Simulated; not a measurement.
# Ca2Tl4, BLYP: a self-consistent calculation at fixed positions

Program: an electronic-structure code (development build), plane waves with its own PAW datasets. The cell is a known structure type with other elements put in, then strained and with its atoms displaced. It was generated, and needn't be a real material.

## Input

Lengths are in Å, energies in eV and positions fractional. Keys for the starting density, mixing and convergence are left out.

```yaml
crystal:
  lattice:
    - [4.668836, 0.015286, -0.004721]
    - [2.306644, -8.514661, -0.004271]
    - [0.004636, -0.001033, -4.613974]
  atoms:
    - { symbol: Ca, position: [0.086699, 0.807869, 0.727971] }
    - { symbol: Ca, position: [0.90406, 0.203563, 0.231239] }
    - { symbol: Tl, position: [0.452979, 0.130754, 0.762512] }
    - { symbol: Tl, position: [0.557305, 0.878351, 0.2748] }
    - { symbol: Tl, position: [0.723906, 0.521779, 0.7471] }
    - { symbol: Tl, position: [0.246852, 0.493325, 0.252668] }
kpoints:
  mp_grid: { grid: [4, 2, 4], shift: [0.0, 0.5, 0.0] }
magnetization:
  spin_polarized: false
scf:
  occupations: { method: fermi_dirac }
  lower_state_search: "off"
hamiltonian:
  pseudopotentials: { kind: paw }
  xc: blyp
basis:
  ecutwfc: 420
```

## Result

- Free energy: -49534.6248 eV per cell, -8255.7708 eV per atom (its zero depends on the PAW datasets)
- Energy extrapolated to zero smearing: -49534.5425 eV per cell
- Valence electrons: 72
- k-points at the start of the run: 16
- Spin: not polarised

Electrons near each atom are the smooth valence density's integral over a sphere (radii in Å: Ca 1.40, Tl 1.40). The spheres may overlap, only waves up to 11 Å⁻¹ are summed, and the values aren't ionic charges.

| Atom | Electrons |
|---|---|
| Ca 1 | 8.40 |
| Ca 2 | 8.39 |
| Tl 3 | 11.35 |
| Tl 4 | 11.36 |
| Tl 5 | 11.30 |
| Tl 6 | 11.30 |

Long-wave Fourier components of the smooth valence density, as its integral over the cell times exp(-iG·r), in electrons:

| h k l | d, Å | Re | Im |
|---|---|---|---|
| 0 1 0 | 8.522 | -1.14 | 0.44 |
| 0 0 1 | 4.614 | -1.24 | 0.07 |
| 1 0 0 | 4.510 | -7.34 | 0.81 |
| 1 1 0 | 4.495 | -6.07 | 0.96 |
| 0 2 0 | 4.261 | 6.68 | -0.91 |
| 0 1 1 | 4.058 | -2.03 | -2.97 |
| 0 1 -1 | 4.057 | 1.37 | -3.42 |
| 1 -1 0 | 3.619 | -7.60 | 0.20 |
| 1 2 0 | 3.596 | -7.47 | 0.64 |
| 1 0 1 | 3.228 | -3.30 | -1.19 |
| 1 1 1 | 3.223 | 1.45 | 0.88 |
| 1 0 -1 | 3.222 | 4.11 | 1.63 |
| 1 1 -1 | 3.216 | -0.53 | -1.22 |
| 0 2 1 | 3.131 | 9.63 | -3.13 |

This state isn't known to be the ground state.
